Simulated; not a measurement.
# Os4S8, r2SCAN: a self-consistent calculation at fixed positions

Program: an electronic-structure code (development build), plane waves with its own PAW datasets. The cell matches entry 5910014 of the Crystallography Open Database, at 1.001 times its volume per atom.

## Input

Lengths are in Å, energies in eV and positions fractional. Keys for the starting density, mixing and convergence are left out.

```yaml
crystal:
  lattice:
    - [5.64203294, 0.0, 0.0]
    - [0.0, 5.64203294, 0.0]
    - [0.0, 0.0, 5.64203294]
  atoms:
    - { symbol: Os, position: [0.0, 0.0, 0.0] }
    - { symbol: Os, position: [0.5, 0.0, 0.5] }
    - { symbol: Os, position: [0.5, 0.5, 0.0] }
    - { symbol: Os, position: [0.0, 0.5, 0.5] }
    - { symbol: S, position: [0.384, 0.384, 0.384] }
    - { symbol: S, position: [0.116, 0.616, 0.884] }
    - { symbol: S, position: [0.884, 0.116, 0.616] }
    - { symbol: S, position: [0.616, 0.884, 0.116] }
    - { symbol: S, position: [0.616, 0.616, 0.616] }
    - { symbol: S, position: [0.884, 0.384, 0.116] }
    - { symbol: S, position: [0.116, 0.884, 0.384] }
    - { symbol: S, position: [0.384, 0.116, 0.884] }
kpoints:
  mp_grid: { grid: [3, 3, 3], shift: [0.0, 0.0, 0.0] }
magnetization:
  spin_polarized: false
scf:
  occupations: { method: tetrahedron }
  lower_state_search: "off"
hamiltonian:
  pseudopotentials: { kind: paw }
  xc: r2scan
basis:
  ecutwfc: 500
```

## Result

- Free energy: -52843.0134 eV per cell, -4403.5844 eV per atom (its zero depends on the PAW datasets)
- Valence electrons: 112
- k-points at the start of the run: 4
- Spin: not polarised

Electrons near each atom are the smooth valence density's integral over a sphere (radii in Å: Os 1.40, S 1.32). The spheres may overlap, only waves up to 11 Å⁻¹ are summed, and the values aren't ionic charges.

| Atom | Electrons |
|---|---|
| Os 1 | 15.28 |
| Os 2 | 15.28 |
| Os 3 | 15.28 |
| Os 4 | 15.28 |
| S 5 | 5.70 |
| S 6 | 5.70 |
| S 7 | 5.70 |
| S 8 | 5.70 |
| S 9 | 5.70 |
| S 10 | 5.70 |
| S 11 | 5.70 |
| S 12 | 5.70 |

Long-wave Fourier components of the smooth valence density, as its integral over the cell times exp(-iG·r), in electrons:

| h k l | d, Å | Re | Im |
|---|---|---|---|
| 1 1 1 | 3.257 | 29.9 | 0.00 |
| 1 1 -1 | 3.257 | 29.9 | 0.00 |
| 1 -1 1 | 3.257 | 29.9 | 0.00 |
| 1 -1 -1 | 3.257 | 29.9 | 0.00 |
| 0 0 2 | 2.821 | 36.2 | 0.00 |
| 0 2 0 | 2.821 | 36.2 | 0.00 |
| 2 0 0 | 2.821 | 36.2 | 0.00 |
| 0 2 1 | 2.523 | 9.34 | 0.00 |
| 0 2 -1 | 2.523 | -9.34 | 0.00 |
| 1 0 2 | 2.523 | 9.34 | 0.00 |
| 1 0 -2 | 2.523 | -9.34 | 0.00 |
| 2 1 0 | 2.523 | 9.34 | 0.00 |
| 2 -1 0 | 2.523 | -9.34 | 0.00 |
| 1 1 2 | 2.303 | -5.56 | 0.00 |

This state isn't known to be the ground state.
